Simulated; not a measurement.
# O3PbFe, r2SCAN: a self-consistent calculation at fixed positions

Program: an electronic-structure code (development build), plane waves with its own PAW datasets. The cell is a known structure type with other elements put in, at an estimated volume. It was generated, and needn't be a real material.

## Input

Lengths are in Å, energies in eV and positions fractional. Keys for the starting density, mixing and convergence are left out.

```yaml
crystal:
  lattice:
    - [3.90826014, 0.0, 0.0]
    - [0.0, 3.90826014, 0.0]
    - [0.0, 0.0, 4.1394176]
  atoms:
    - { symbol: O, position: [0.5, 0.0, 0.613] }
    - { symbol: O, position: [0.0, 0.5, 0.613] }
    - { symbol: O, position: [0.5, 0.5, 0.1339] }
    - { symbol: Pb, position: [0.0, 0.0, 0.0] }
    - { symbol: Fe, position: [0.5, 0.5, 0.5281] }
kpoints:
  mp_grid: { grid: [5, 5, 4], shift: [0.5, 0.5, 0.0] }
magnetization:
  spin_polarized: false
scf:
  occupations: { method: fermi_dirac }
  lower_state_search: "off"
hamiltonian:
  pseudopotentials: { kind: paw }
  xc: r2scan
basis:
  ecutwfc: 500
```

## Result

- Free energy: -18109.6138 eV per cell, -3621.9228 eV per atom (its zero depends on the PAW datasets)
- Energy extrapolated to zero smearing: -18109.5111 eV per cell
- Valence electrons: 48
- k-points at the start of the run: 18
- Spin: not polarised

Electrons near each atom are the smooth valence density's integral over a sphere (radii in Å: O 0.95, Pb 1.40, Fe 1.40). The spheres may overlap, only waves up to 11 Å⁻¹ are summed, and the values aren't ionic charges.

| Atom | Electrons |
|---|---|
| O 1 | 5.63 |
| O 2 | 5.63 |
| O 3 | 5.69 |
| Pb 4 | 11.77 |
| Fe 5 | 16.83 |

Long-wave Fourier components of the smooth valence density, as the integral over the cell of the density times exp(-iG·r), in electrons:

| h k l | d, Å | Re | Im |
|---|---|---|---|
| 0 0 1 | 4.139 | -7.64 | 5.15 |
| 0 1 0 | 3.908 | -8.44 | 0.00 |
| 1 0 0 | 3.908 | -8.44 | 0.00 |
| 0 1 1 | 2.842 | 14.9 | 1.31 |
| 0 1 -1 | 2.842 | 14.9 | -1.31 |
| 1 0 1 | 2.842 | 14.9 | 1.31 |
| 1 0 -1 | 2.842 | 14.9 | -1.31 |
| 1 1 0 | 2.764 | 13.2 | 0.00 |
| 1 -1 0 | 2.764 | 13.2 | 0.00 |
| 1 1 1 | 2.298 | 3.86 | -5.76 |
| 1 1 -1 | 2.298 | 3.86 | 5.76 |
| 1 -1 1 | 2.298 | 3.86 | -5.76 |
| 1 -1 -1 | 2.298 | 3.86 | 5.76 |
| 0 0 2 | 2.070 | 13.3 | -12.4 |

This state isn't known to be the ground state. Spin polarisation was switched off, and a magnetic state may lie much lower.
